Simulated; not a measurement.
# AsS2Li, r2SCAN: a self-consistent calculation at fixed positions

Program: an electronic-structure code (development build), plane waves with its own PAW datasets. The cell is a known structure type with other elements put in, at an estimated volume. It was generated, and needn't be a real material.

## Input

Lengths are in Å, energies in eV and positions fractional. Keys for the starting density, mixing and convergence are left out.

```yaml
crystal:
  lattice:
    - [1.788629, 3.097992, 0.0]
    - [-1.788629, 3.097992, 0.0]
    - [0.0, 0.0, 6.231219]
  atoms:
    - { symbol: As, position: [0.0, 0.0, 0.0] }
    - { symbol: S, position: [0.3333, 0.3334, 0.2247] }
    - { symbol: S, position: [0.6667, 0.6666, 0.7753] }
    - { symbol: Li, position: [0.0, 0.0, 0.5] }
kpoints:
  mp_grid: { grid: [6, 6, 3], shift: [0.0, 0.0, 0.5] }
magnetization:
  spin_polarized: false
scf:
  occupations: { method: fermi_dirac }
  lower_state_search: "off"
hamiltonian:
  pseudopotentials: { kind: paw }
  xc: r2scan
basis:
  ecutwfc: 500
```

## Result

- Free energy: -6883.5105 eV per cell, -1720.8776 eV per atom (its zero depends on the PAW datasets)
- Energy extrapolated to zero smearing: -6883.5104 eV per cell
- Valence electrons: 30
- k-points at the start of the run: 34
- Spin: not polarised

Electrons near each atom are the smooth valence density's integral over a sphere (radii in Å: As 1.40, S 1.32, Li 1.40). The spheres may overlap, only waves up to 11 Å⁻¹ are summed, and the values aren't ionic charges.

| Atom | Electrons |
|---|---|
| As 1 | 14.01 |
| S 2 | 5.41 |
| S 3 | 5.41 |
| Li 4 | 2.59 |

Long-wave Fourier components of the smooth valence density, as the integral over the cell of the density times exp(-iG·r), in electrons:

| h k l | d, Å | Re | Im |
|---|---|---|---|
| 0 0 1 | 6.231 | 12.4 | 0.00 |
| 0 0 2 | 3.116 | 6.66 | 0.00 |
| 0 1 0 | 3.098 | 9.19 | 0.00 |
| 1 0 0 | 3.098 | 9.20 | 0.00 |
| 1 1 0 | 3.098 | 9.20 | 0.00 |
| 0 1 1 | 2.774 | 3.46 | 0.00 |
| 0 1 -1 | 2.774 | 11.3 | 0.00 |
| 1 0 1 | 2.774 | 3.46 | 0.00 |
| 1 0 -1 | 2.774 | 11.3 | 0.00 |
| 1 1 1 | 2.774 | 11.3 | 0.00 |
| 1 1 -1 | 2.774 | 3.46 | 0.00 |
| 0 1 2 | 2.197 | 9.86 | 0.00 |
| 0 1 -2 | 2.197 | 11.2 | 0.00 |
| 1 0 2 | 2.197 | 9.86 | 0.00 |

This state isn't known to be the ground state.
